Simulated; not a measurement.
# Ag8Se4, PBE: a self-consistent calculation at fixed positions

Program: an electronic-structure code (development build), plane waves with its own PAW datasets. The cell is strained, with displaced atoms. It was generated, and needn't be a real material.

## Input

Lengths are in Å, energies in eV and positions fractional. Keys for the starting density, mixing and convergence are left out.

```yaml
crystal:
  lattice:
    - [4.386674, -0.020285, 0.047251]
    - [-0.033076, 7.237341, 0.046129]
    - [0.084717, 0.050722, 8.059731]
  atoms:
    - { symbol: Ag, position: [0.958089, 0.101698, 0.467564] }
    - { symbol: Ag, position: [0.668013, 0.919361, 0.962275] }
    - { symbol: Ag, position: [0.292404, 0.374374, 0.5672] }
    - { symbol: Ag, position: [0.156703, 0.564324, 0.062332] }
    - { symbol: Ag, position: [0.46258, 0.769675, 0.335633] }
    - { symbol: Ag, position: [0.060081, 0.223339, 0.856208] }
    - { symbol: Ag, position: [0.907714, 0.754197, 0.6825] }
    - { symbol: Ag, position: [0.593088, 0.305884, 0.145302] }
    - { symbol: Se, position: [0.149338, 0.982477, 0.16665] }
    - { symbol: Se, position: [0.386637, 0.017805, 0.626264] }
    - { symbol: Se, position: [0.589549, 0.493408, 0.848687] }
    - { symbol: Se, position: [0.899256, 0.477914, 0.372505] }
kpoints:
  mp_grid: { grid: [4, 3, 3], shift: [0.5, 0.5, 0.5] }
magnetization:
  spin_polarized: false
scf:
  occupations: { method: fermi_dirac }
  lower_state_search: "off"
hamiltonian:
  pseudopotentials: { kind: paw }
  xc: pbe
basis:
  ecutwfc: 420
```

## Result

- Free energy: -82600.1477 eV per cell, -6883.3456 eV per atom (its zero depends on the PAW datasets)
- Energy extrapolated to zero smearing: -82600.1385 eV per cell
- Valence electrons: 216
- k-points at the start of the run: 18
- Spin: not polarised

Electrons near each atom are the smooth valence density's integral over a sphere (radii in Å: Ag 1.40, Se 1.40). The spheres may overlap, only waves up to 11 Å⁻¹ are summed, and the values aren't ionic charges.

| Atom | Electrons |
|---|---|
| Ag 1 | 18.16 |
| Ag 2 | 17.93 |
| Ag 3 | 18.15 |
| Ag 4 | 18.00 |
| Ag 5 | 17.96 |
| Ag 6 | 17.95 |
| Ag 7 | 17.92 |
| Ag 8 | 17.97 |
| Se 9 | 14.97 |
| Se 10 | 15.08 |
| Se 11 | 14.96 |
| Se 12 | 15.01 |

Long-wave Fourier components of the smooth valence density, as the integral over the cell of the density times exp(-iG·r), in electrons:

| h k l | d, Å | Re | Im |
|---|---|---|---|
| 0 0 1 | 8.058 | 0.80 | 1.03 |
| 0 1 0 | 7.237 | 0.43 | -9.02 |
| 0 1 1 | 5.419 | -2.13 | 5.78 |
| 0 1 -1 | 5.350 | -11.1 | -1.25 |
| 1 0 0 | 4.386 | 8.50 | -7.04 |
| 0 0 2 | 4.029 | 12.1 | -5.94 |
| 1 0 1 | 3.887 | -13.3 | 15.4 |
| 1 0 -1 | 3.818 | -5.70 | 4.12 |
| 1 -1 0 | 3.767 | 13.7 | 8.27 |
| 1 1 0 | 3.735 | -6.06 | -9.41 |
| 0 2 0 | 3.618 | 16.4 | 15.4 |
| 0 1 2 | 3.539 | 0.79 | -24.7 |
| 0 1 -2 | 3.501 | 5.72 | -3.46 |
| 1 -1 1 | 3.428 | -7.60 | 33.2 |

This state isn't known to be the ground state.
